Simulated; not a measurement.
# F3Ba4, a composed functional: a self-consistent calculation at fixed positions

Program: an electronic-structure code (development build), plane waves with its own PAW datasets. The system is an isolated atom, molecule or cluster in a periodic box.

## Input

Lengths are in Å, energies in eV and positions fractional. Keys for the starting density, mixing and convergence are left out.

```yaml
crystal:
  lattice:
    - [13.765527, 0.0, 0.0]
    - [0.0, 13.02555, 0.0]
    - [0.0, 0.0, 13.156829]
  atoms:
    - { symbol: F, position: [0.495632758, 0.515391962, 0.464451793] }
    - { symbol: Ba, position: [0.502815688, 0.530251831, 0.661794989] }
    - { symbol: Ba, position: [0.607692612, 0.658386355, 0.393167841] }
    - { symbol: Ba, position: [0.323249919, 0.529282439, 0.398804831] }
    - { symbol: F, position: [0.676750081, 0.487378875, 0.338205011] }
    - { symbol: Ba, position: [0.57381356, 0.341613645, 0.40358862] }
    - { symbol: F, position: [0.58248833, 0.353372262, 0.603831751] }
kpoints:
  mp_grid: { grid: [1, 1, 1], shift: [0, 0, 0] }
magnetization:
  spin_polarized: false
scf:
  occupations: { method: fermi_dirac, width: 0.0579 }
hamiltonian:
  pseudopotentials: { kind: paw }
  xc: { exchange: pbe, correlation: pbe, exx: { coeff: 0.449 } }
basis:
  ecutwfc: 420
```

## Result

- Free energy: -26253.1146 eV per cell, -3750.4449 eV per atom (its zero depends on the PAW datasets)
- Valence electrons: 61
- k-points at the start of the run: 1
- Spin: not polarised

Electrons near each atom are the smooth valence density's integral over a sphere (radii in Å: F 0.96, Ba 1.40). The spheres may overlap, only waves up to 11 Å⁻¹ are summed, and the values aren't ionic charges.

| Atom | Electrons |
|---|---|
| F 1 | 6.79 |
| Ba 2 | 7.27 |
| Ba 3 | 7.28 |
| Ba 4 | 7.27 |
| F 5 | 6.74 |
| Ba 6 | 7.29 |
| F 7 | 6.72 |

Long-wave Fourier components of the smooth valence density, as its integral over the cell times exp(-iG·r), in electrons:

| h k l | d, Å | Re | Im |
|---|---|---|---|
| 1 0 0 | 13.765 | -45.2 | 11.2 |
| 0 0 1 | 13.157 | -43.1 | -11.6 |
| 0 1 0 | 13.026 | -46.3 | -1.90 |
| 1 0 1 | 9.511 | 36.3 | -2.98 |
| 1 0 -1 | 9.511 | 28.7 | -11.1 |
| 1 1 0 | 9.461 | 36.8 | -3.08 |
| 1 -1 0 | 9.461 | 30.6 | -8.50 |
| 0 1 1 | 9.257 | 35.4 | 10.5 |
| 0 1 -1 | 9.257 | 29.5 | -6.29 |
| 1 1 1 | 7.681 | -31.1 | -0.15 |
| 1 1 -1 | 7.681 | -22.2 | 0.66 |
| 1 -1 1 | 7.681 | -22.3 | 2.23 |
| 1 -1 -1 | 7.681 | -20.9 | 8.93 |
| 2 0 0 | 6.883 | 15.3 | -18.4 |

This state isn't known to be the ground state.
